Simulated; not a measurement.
# Ga3LaPd2, PBE with spin-orbit coupling: a self-consistent calculation at fixed positions

Program: an electronic-structure code (development build), plane waves with its own PAW datasets. The cell is strained, with displaced atoms. It was generated, and needn't be a real material.

## Input

Lengths are in Å, energies in eV and positions fractional. Keys for the starting density, mixing and convergence are left out.

```yaml
crystal:
  lattice:
    - [5.409765, -0.014673, -0.021242]
    - [-2.71759, 4.77064, -0.107662]
    - [-0.016684, -0.107276, 4.250664]
  atoms:
    - { symbol: Ga, position: [0.53715, 0.000615, 0.504955] }
    - { symbol: Ga, position: [0.488316, 0.493138, 0.46991] }
    - { symbol: Ga, position: [0.961497, 0.492445, 0.509059] }
    - { symbol: La, position: [0.022175, 0.003136, 0.957665] }
    - { symbol: Pd, position: [0.351844, 0.6675, 0.003496], spin: 1, spin_axis: [-0.00392, -0.02523, 0.99967] }
    - { symbol: Pd, position: [0.692016, 0.332464, 0.97637], spin: 1, spin_axis: [-0.00392, -0.02523, 0.99967] }
kpoints:
  mp_grid: { grid: [4, 4, 4], shift: [0.0, 0.0, 0.0] }
magnetization:
  noncollinear: true
  spin_orbit: true
scf:
  occupations: { method: fermi_dirac }
hamiltonian:
  pseudopotentials: { kind: paw_fr }
  xc: pbe
basis:
  ecutwfc: 420
```

## Result

- Free energy: -31558.4032 eV per cell, -5259.7339 eV per atom (its zero depends on the PAW datasets)
- Energy extrapolated to zero smearing: -31558.3264 eV per cell
- Valence electrons: 86
- k-points at the start of the run: 64
- Spin: spinor wavefunctions, with every site's spin moment under 0.01 μB

Electrons near each atom are the smooth valence density's integral over a sphere (radii in Å: Ga 1.40, La 1.40, Pd 1.40). The spheres may overlap, only waves up to 11 Å⁻¹ are summed, and the values aren't ionic charges.

| Atom | Electrons |
|---|---|
| Ga 1 | 12.23 |
| Ga 2 | 12.21 |
| Ga 3 | 12.31 |
| La 4 | 8.23 |
| Pd 5 | 17.41 |
| Pd 6 | 17.50 |

Long-wave Fourier components of the smooth valence density, as its integral over the cell times exp(-iG·r), in electrons:

| h k l | d, Å | Re | Im |
|---|---|---|---|
| 0 1 0 | 4.759 | -18.8 | -1.18 |
| 1 -1 0 | 4.715 | -19.1 | 2.04 |
| 1 0 0 | 4.692 | -18.3 | 5.37 |
| 0 0 1 | 4.247 | 3.10 | 2.43 |
| 0 1 -1 | 3.250 | -0.36 | -1.04 |
| 1 0 -1 | 3.199 | 3.94 | -5.52 |
| 1 -1 1 | 3.184 | 2.63 | -1.71 |
| 1 -1 -1 | 3.128 | -1.16 | 3.23 |
| 1 0 1 | 3.100 | -0.32 | -0.20 |
| 0 1 1 | 3.092 | 3.06 | 2.75 |
| 1 -2 0 | 2.743 | 16.1 | 0.01 |
| 1 1 0 | 2.730 | 16.4 | -2.91 |
| 2 -1 0 | 2.705 | 14.9 | -15.0 |
| 0 2 0 | 2.379 | 16.4 | 1.26 |

This state isn't known to be the ground state.
